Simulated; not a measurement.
# GeGa4Au8, PBE: a self-consistent calculation at fixed positions

Program: an electronic-structure code (development build), plane waves with its own PAW datasets. The cell is a known structure type with other elements put in, at an estimated volume. It was generated, and needn't be a real material.

## Input

Lengths are in Å, energies in eV and positions fractional. Keys for the starting density, mixing and convergence are left out.

```yaml
crystal:
  lattice:
    - [0.0, 3.451137, 0.0]
    - [6.987834, -1.725568, 0.0]
    - [-0.777258, 1.725568, -8.849886]
  atoms:
    - { symbol: Ge, position: [0.0, 0.0, 0.0] }
    - { symbol: Ga, position: [0.7576, 0.1556, 0.6404] }
    - { symbol: Ga, position: [0.2424, 0.8444, 0.3596] }
    - { symbol: Ga, position: [0.4621, 0.6433, 0.7191] }
    - { symbol: Ga, position: [0.5379, 0.3567, 0.2809] }
    - { symbol: Au, position: [0.1627, 0.1071, 0.7817] }
    - { symbol: Au, position: [0.8373, 0.8929, 0.2183] }
    - { symbol: Au, position: [0.6446, 0.8274, 0.5382] }
    - { symbol: Au, position: [0.3554, 0.1726, 0.4618] }
    - { symbol: Au, position: [0.4403, 0.8068, 0.9262] }
    - { symbol: Au, position: [0.5597, 0.1932, 0.0738] }
    - { symbol: Au, position: [0.8912, 0.476, 0.6936] }
    - { symbol: Au, position: [0.1088, 0.524, 0.3064] }
kpoints:
  mp_grid: { grid: [5, 3, 2], shift: [0.0, 0.0, 0.0] }
magnetization:
  spin_polarized: false
scf:
  occupations: { method: methfessel_paxton, width: 0.1943 }
  lower_state_search: "off"
hamiltonian:
  pseudopotentials: { kind: paw }
  xc: pbe
basis:
  ecutwfc: 420
```

## Result

- Free energy: -124599.4998 eV per cell, -9584.5769 eV per atom (its zero depends on the PAW datasets)
- Energy extrapolated to zero smearing: -124599.5009 eV per cell
- Valence electrons: 218
- k-points at the start of the run: 16
- Spin: not polarised

Electrons near each atom are the smooth valence density's integral over a sphere (radii in Å: Ge 1.40, Ga 1.40, Au 1.40). The spheres may overlap, only waves up to 11 Å⁻¹ are summed, and the values aren't ionic charges.

| Atom | Electrons |
|---|---|
| Ge 1 | 15.19 |
| Ga 2 | 13.78 |
| Ga 3 | 13.78 |
| Ga 4 | 14.42 |
| Ga 5 | 14.42 |
| Au 6 | 18.58 |
| Au 7 | 18.58 |
| Au 8 | 18.39 |
| Au 9 | 18.39 |
| Au 10 | 18.50 |
| Au 11 | 18.50 |
| Au 12 | 18.55 |
| Au 13 | 18.55 |

Long-wave Fourier components of the smooth valence density, as its integral over the cell times exp(-iG·r), in electrons:

| h k l | d, Å | Re | Im |
|---|---|---|---|
| 0 0 1 | 8.850 | -15.2 | 0.00 |
| 0 1 0 | 6.961 | 32.2 | 0.00 |
| 0 1 -1 | 5.720 | 17.6 | 0.00 |
| 0 1 1 | 5.253 | 19.1 | 0.00 |
| 0 0 2 | 4.425 | -18.4 | 0.00 |
| 0 1 -2 | 3.892 | 54.9 | 0.00 |
| 0 1 2 | 3.595 | 21.8 | 0.00 |
| 0 2 0 | 3.481 | -5.03 | 0.00 |
| 0 2 -1 | 3.340 | -31.8 | 0.00 |
| 1 -1 1 | 3.304 | -13.7 | 0.00 |
| 1 0 0 | 3.304 | -13.7 | 0.00 |
| 1 0 1 | 3.279 | -1.69 | 0.00 |
| 1 -1 0 | 3.279 | -1.71 | 0.00 |
| 0 2 1 | 3.147 | 40.8 | 0.00 |

This state isn't known to be the ground state.
